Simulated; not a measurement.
# Al4O4Br4, PBE: a self-consistent calculation at fixed positions

Program: an electronic-structure code (development build), plane waves with its own PAW datasets. The cell is a slab in vacuum. It was generated, and needn't be a real material.

## Input

Lengths are in Å, energies in eV and positions fractional. Keys for the starting density, mixing and convergence are left out.

```yaml
crystal:
  lattice:
    - [3.380299, 0.0, 0.0]
    - [-0.053134, -3.878402, 0.0]
    - [0.0, 0.0, 29.273349]
  atoms:
    - { symbol: Al, position: [0.299025, 0.240653, 0.029555] }
    - { symbol: Al, position: [0.173956, 0.296532, 0.322385] }
    - { symbol: Al, position: [0.707999, 0.766611, 0.261593] }
    - { symbol: Al, position: [0.574907, 0.814885, 0.55615] }
    - { symbol: O, position: [0.704558, 0.25123, 0.278917] }
    - { symbol: O, position: [0.62113, 0.322987, 0.578884] }
    - { symbol: O, position: [0.253941, 0.763341, 0.013781] }
    - { symbol: O, position: [0.163402, 0.743261, 0.302845] }
    - { symbol: Br, position: [0.745763, 0.228964, 0.091653] }
    - { symbol: Br, position: [0.670046, 0.261054, 0.383906] }
    - { symbol: Br, position: [0.182995, 0.78255, 0.193199] }
    - { symbol: Br, position: [0.143542, 0.772422, 0.490178] }
kpoints:
  mp_grid: { grid: [5, 5, 1], shift: [0.5, 0.5, 0.0] }
magnetization:
  spin_polarized: false
scf:
  occupations: { method: fermi_dirac }
  lower_state_search: "off"
hamiltonian:
  pseudopotentials: { kind: paw }
  xc: pbe
basis:
  ecutwfc: 420
```

## Result

- Free energy: -15561.0044 eV per cell, -1296.7504 eV per atom (its zero depends on the PAW datasets)
- Energy extrapolated to zero smearing: -15560.9995 eV per cell
- Valence electrons: 64
- k-points at the start of the run: 13
- Spin: not polarised

Electrons near each atom are the smooth valence density's integral over a sphere (radii in Å: Al 1.40, O 0.95, Br 1.40). The spheres may overlap, only waves up to 11 Å⁻¹ are summed, and the values aren't ionic charges.

| Atom | Electrons |
|---|---|
| Al 1 | 2.13 |
| Al 2 | 2.64 |
| Al 3 | 2.45 |
| Al 4 | 1.89 |
| O 5 | 5.73 |
| O 6 | 5.50 |
| O 7 | 5.56 |
| O 8 | 5.77 |
| Br 9 | 6.12 |
| Br 10 | 6.15 |
| Br 11 | 6.08 |
| Br 12 | 6.08 |

Long-wave Fourier components of the smooth valence density, as the integral over the cell of the density times exp(-iG·r), in electrons:

| h k l | d, Å | Re | Im |
|---|---|---|---|
| 0 0 1 | 29.273 | -7.54 | -29.6 |
| 0 0 2 | 14.637 | 4.20 | -3.52 |
| 0 0 3 | 9.758 | 7.74 | 6.62 |
| 0 0 4 | 7.318 | 9.06 | -18.6 |
| 0 0 5 | 5.855 | -1.50 | -1.37 |
| 0 0 6 | 4.879 | -0.01 | -0.90 |
| 0 0 7 | 4.182 | 8.06 | -5.06 |
| 0 1 0 | 3.878 | -0.34 | 0.42 |
| 0 1 1 | 3.845 | 4.18 | 3.10 |
| 0 1 -1 | 3.845 | 1.54 | 6.26 |
| 0 1 2 | 3.749 | -1.49 | 1.99 |
| 0 1 -2 | 3.749 | 1.23 | 1.65 |
| 0 0 8 | 3.659 | -1.42 | -2.84 |
| 0 1 3 | 3.604 | -3.20 | -5.31 |

This state isn't known to be the ground state.
